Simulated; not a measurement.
# Au2SrSi2, a composed functional: a self-consistent calculation at fixed positions

Program: an electronic-structure code (development build), plane waves with its own PAW datasets. The cell is strained, with displaced atoms. It was generated, and needn't be a real material.

## Input

Lengths are in Å, energies in eV and positions fractional. Keys for the starting density, mixing and convergence are left out.

```yaml
crystal:
  lattice:
    - [-0.035062, 4.451243, -0.013879]
    - [4.3788, -0.035062, -0.029289]
    - [2.205849, 2.224193, -5.156772]
  atoms:
    - { symbol: Au, position: [0.809638, 0.255411, 0.495848] }
    - { symbol: Au, position: [0.256353, 0.64991, 0.519025] }
    - { symbol: Sr, position: [0.997061, 0.994332, 0.028296] }
    - { symbol: Si, position: [0.432066, 0.412708, 0.229495] }
    - { symbol: Si, position: [0.595575, 0.666653, 0.715076] }
kpoints:
  mp_grid: { grid: [5, 5, 4], shift: [0.0, 0.0, 0.5] }
magnetization:
  spin_polarized: false
scf:
  occupations: { method: fermi_dirac }
  lower_state_search: "off"
hamiltonian:
  pseudopotentials: { kind: paw }
  xc: { exchange: r2scan, correlation: pbesol }
basis:
  ecutwfc: 500
```

## Result

- Free energy: -31200.5108 eV per cell, -6240.1022 eV per atom (its zero depends on the PAW datasets)
- Energy extrapolated to zero smearing: -31200.4766 eV per cell
- Valence electrons: 56
- k-points at the start of the run: 50
- Spin: not polarised

Electrons near each atom are the smooth valence density's integral over a sphere (radii in Å: Au 1.40, Sr 1.40, Si 1.40). The spheres may overlap, only waves up to 11 Å⁻¹ are summed, and the values aren't ionic charges.

| Atom | Electrons |
|---|---|
| Au 1 | 18.11 |
| Au 2 | 18.25 |
| Sr 3 | 8.08 |
| Si 4 | 3.54 |
| Si 5 | 3.67 |

Long-wave Fourier components of the smooth valence density, as its integral over the cell times exp(-iG·r), in electrons:

| h k l | d, Å | Re | Im |
|---|---|---|---|
| 0 0 1 | 5.135 | -24.8 | 0.15 |
| 1 0 1 | 4.093 | 1.70 | -0.47 |
| 1 0 0 | 4.074 | 7.42 | -0.55 |
| 0 1 1 | 4.047 | 10.5 | 1.16 |
| 0 1 0 | 4.008 | -5.43 | -1.87 |
| 1 -1 0 | 3.146 | -13.9 | 12.1 |
| 1 1 1 | 3.097 | -15.1 | -1.92 |
| 1 0 2 | 2.722 | 5.58 | -1.10 |
| 0 1 2 | 2.714 | 1.10 | -1.97 |
| 1 0 -1 | 2.705 | -0.31 | 1.40 |
| 1 -1 -1 | 2.689 | 23.1 | -8.73 |
| 0 1 -1 | 2.679 | 12.6 | 3.19 |
| 1 -1 1 | 2.677 | 20.8 | -11.7 |
| 1 1 2 | 2.668 | 22.9 | -1.24 |

This state isn't known to be the ground state.
